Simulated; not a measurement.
# DyRu3B2, PBE: a self-consistent calculation at fixed positions

Program: an electronic-structure code (development build), plane waves with its own PAW datasets. The cell matches entry 1510662 of the Crystallography Open Database, at 0.971 times its volume per atom.

## Input

Lengths are in Å, energies in eV and positions fractional. Keys for the starting density, mixing and convergence are left out.

```yaml
crystal:
  lattice:
    - [5.4306536, 0.0, 0.0]
    - [-2.7153268, 4.70308463, 0.0]
    - [0.0, 0.0, 2.98116645]
  atoms:
    - { symbol: Dy, position: [0.0, 0.0, 0.0] }
    - { symbol: Ru, position: [0.5, 0.0, 0.5] }
    - { symbol: Ru, position: [0.5, 0.5, 0.5] }
    - { symbol: Ru, position: [0.0, 0.5, 0.5] }
    - { symbol: B, position: [0.3333, 0.6667, 0.0] }
    - { symbol: B, position: [0.6666, 0.3333, 0.0] }
kpoints:
  mp_grid: { grid: [4, 4, 6], shift: [0.0, 0.0, 0.5] }
magnetization:
  spin_polarized: true
scf:
  occupations: { method: fermi_dirac }
hamiltonian:
  pseudopotentials: { kind: paw }
  xc: pbe
basis:
  ecutwfc: 420
```

## Result

- Free energy: -28555.8407 eV per cell, -4759.3068 eV per atom (its zero depends on the PAW datasets)
- Energy extrapolated to zero smearing: -28555.7188 eV per cell
- Valence electrons: 74
- k-points at the start of the run: 48 (the crystal's symmetry wasn't imposed)
- Spin: collinear
- Total spin moment of the cell: about 4.9 μB

Electrons near each atom are the smooth valence density's integral over a sphere (radii in Å: Dy 1.40, Ru 1.40, B 1.15). The spheres may overlap, only waves up to 11 Å⁻¹ are summed, and the values aren't ionic charges. The spin moments are the program's own, from other spheres that don't overlap.

| Atom | Electrons | Spin moment, μB |
|---|---|---|
| Dy 1 | 17.95 | 4.82 |
| Ru 2 | 15.62 | 0.01 |
| Ru 3 | 15.61 | 0.02 |
| Ru 4 | 15.61 | 0.02 |
| B 5 | 3.27 | -0.01 |
| B 6 | 3.27 | -0.01 |

Long-wave Fourier components of the smooth valence density, as its integral over the cell times exp(-iG·r), in electrons:

| h k l | d, Å | Re | Im |
|---|---|---|---|
| 0 1 0 | 4.703 | 1.02 | 0.00 |
| 1 0 0 | 4.703 | 1.02 | 0.00 |
| 1 -1 0 | 4.703 | 1.02 | 0.00 |
| 0 0 1 | 2.981 | -13.5 | 0.00 |
| 1 1 0 | 2.715 | 5.04 | 0.00 |
| 1 -2 0 | 2.715 | 5.04 | 0.00 |
| 2 -1 0 | 2.715 | 5.04 | 0.00 |
| 0 1 1 | 2.518 | 17.9 | 0.00 |
| 0 1 -1 | 2.518 | 17.9 | 0.00 |
| 1 0 1 | 2.518 | 17.9 | 0.00 |
| 1 0 -1 | 2.518 | 17.9 | 0.00 |
| 1 -1 1 | 2.518 | 17.9 | 0.00 |
| 1 -1 -1 | 2.518 | 17.9 | 0.00 |
| 0 2 0 | 2.352 | 31.3 | 0.00 |

This state isn't known to be the ground state. An open f shell has many self-consistent states, and a run often ends in a higher one.
